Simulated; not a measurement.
# Yb2B4, a composed functional: a self-consistent calculation at fixed positions

Program: an electronic-structure code (development build), plane waves with its own PAW datasets. The cell is strained, with displaced atoms. It was generated, and needn't be a real material.

## Input

Lengths are in Å, energies in eV and positions fractional. Keys for the starting density, mixing and convergence are left out.

```yaml
crystal:
  lattice:
    - [1.67501, 2.826269, -3.626479]
    - [-1.496052, 2.725852, 0.002191]
    - [1.610977, 2.795108, 3.575085]
  atoms:
    - { symbol: Yb, position: [0.991443, 0.002981, 0.001716], spin: 1.0 }
    - { symbol: Yb, position: [0.503657, 0.981007, 0.499898], spin: 1.0 }
    - { symbol: B, position: [0.42268, 0.350184, 0.915969] }
    - { symbol: B, position: [0.914665, 0.323011, 0.413248] }
    - { symbol: B, position: [0.085233, 0.678412, 0.581876] }
    - { symbol: B, position: [0.583483, 0.665296, 0.079645] }
kpoints:
  mp_grid: { grid: [4, 7, 4], shift: [0, 0, 0] }
magnetization:
  spin_polarized: true
scf:
  occupations: { method: fermi_dirac }
hamiltonian:
  pseudopotentials: { kind: paw }
  xc:
    exchange: pbe
    correlation: pbe
    exx: { coeff: 0.15, omega: 0.174 }
basis:
  ecutwfc: 420
```

## Result

- Free energy: -28213.7848 eV per cell, -4702.2975 eV per atom (its zero depends on the PAW datasets)
- Energy extrapolated to zero smearing: -28213.7579 eV per cell
- Valence electrons: 60
- k-points at the start of the run: 58
- Spin: collinear
- Total spin moment of the cell: about 1.8 μB

Electrons near each atom are the smooth valence density's integral over a sphere (radii in Å: Yb 1.40, B 1.15). The spheres may overlap, only waves up to 11 Å⁻¹ are summed, and the values aren't ionic charges. The spin moments are the program's own, from other spheres that don't overlap.

| Atom | Electrons | Spin moment, μB |
|---|---|---|
| Yb 1 | 22.40 | 0.92 |
| Yb 2 | 22.40 | 0.93 |
| B 3 | 3.24 | 0.00 |
| B 4 | 3.25 | 0.00 |
| B 5 | 3.21 | 0.00 |
| B 6 | 3.26 | 0.00 |

Long-wave Fourier components of the smooth valence density, as its integral over the cell times exp(-iG·r), in electrons:

| h k l | d, Å | Re | Im |
|---|---|---|---|
| 1 0 0 | 4.455 | -0.09 | 1.60 |
| 0 0 1 | 4.372 | 0.03 | -0.23 |
| 1 0 -1 | 3.600 | 28.8 | 0.93 |
| 0 1 1 | 2.854 | -0.31 | -2.35 |
| 1 1 0 | 2.850 | 0.53 | -0.99 |
| 1 0 1 | 2.792 | 28.5 | 0.31 |
| 1 1 1 | 2.765 | 28.3 | 1.92 |
| 0 1 0 | 2.667 | 27.7 | 1.59 |
| 2 0 0 | 2.228 | 27.6 | 0.76 |
| 2 0 -1 | 2.221 | -0.05 | 2.07 |
| 2 1 0 | 2.201 | 27.2 | 2.01 |
| 1 0 -2 | 2.190 | -0.03 | 1.30 |
| 0 0 2 | 2.186 | 27.1 | -0.21 |
| 0 1 2 | 2.185 | 26.9 | 1.03 |

This state isn't known to be the ground state.
